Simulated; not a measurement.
# Sm2S2, a composed functional: a self-consistent calculation at fixed positions

Program: an electronic-structure code (development build), plane waves with its own PAW datasets. The cell is strained, with displaced atoms. It was generated, and needn't be a real material.

## Input

Lengths are in Å, energies in eV and positions fractional. Keys for the starting density, mixing and convergence are left out.

```yaml
crystal:
  lattice:
    - [-2.969355, 0.009817, 2.878341]
    - [2.997216, 0.013085, 2.906202]
    - [0.003268, 6.016218, 0.022902]
  atoms:
    - { symbol: Sm, position: [0.963584, 0.007655, 0.509898] }
    - { symbol: Sm, position: [0.555567, 0.428015, 0.999826] }
    - { symbol: S, position: [0.903825, 0.017484, 0.022015] }
    - { symbol: S, position: [0.477823, 0.572291, 0.503667] }
kpoints:
  mp_grid: { grid: [4, 4, 3], shift: [0.0, 0.0, 0.0] }
magnetization:
  spin_polarized: false
scf:
  occupations: { method: fermi_dirac }
  lower_state_search: "off"
hamiltonian:
  pseudopotentials: { kind: paw }
  xc: { exchange: { rpbe: 0.57, rpw86: 0.43 }, correlation: vwn5 }
basis:
  ecutwfc: 420
```

## Result

- Free energy: -18550.9580 eV per cell, -4637.7395 eV per atom (its zero depends on the PAW datasets)
- Energy extrapolated to zero smearing: -18550.7308 eV per cell
- Valence electrons: 44
- k-points at the start of the run: 26
- Spin: not polarised

Electrons near each atom are the smooth valence density's integral over a sphere (radii in Å: Sm 1.40, S 1.32). The spheres may overlap, only waves up to 11 Å⁻¹ are summed, and the values aren't ionic charges.

| Atom | Electrons |
|---|---|
| Sm 1 | 13.75 |
| Sm 2 | 13.95 |
| S 3 | 5.67 |
| S 4 | 5.47 |

Long-wave Fourier components of the smooth valence density, as its integral over the cell times exp(-iG·r), in electrons:

| h k l | d, Å | Re | Im |
|---|---|---|---|
| 0 0 1 | 6.016 | -0.02 | 0.26 |
| 0 1 0 | 4.173 | 1.50 | -4.12 |
| 1 0 0 | 4.133 | -0.33 | 8.20 |
| 0 1 1 | 3.439 | -12.4 | -5.66 |
| 0 1 -1 | 3.419 | -12.3 | -5.75 |
| 1 0 1 | 3.414 | -12.6 | 3.64 |
| 1 0 -1 | 3.399 | -12.8 | 3.37 |
| 0 0 2 | 3.008 | 23.0 | -1.97 |
| 1 -1 0 | 2.983 | 18.7 | -0.48 |
| 1 1 0 | 2.892 | 21.5 | 2.81 |
| 1 -1 -1 | 2.674 | -2.34 | -7.79 |
| 1 -1 1 | 2.671 | -2.27 | -7.16 |
| 1 1 1 | 2.615 | 0.08 | 1.34 |
| 1 1 -1 | 2.599 | -0.06 | 0.78 |

A later search on this cell and these settings reached a state 1.6 meV per atom lower, so the state above isn't the ground state.
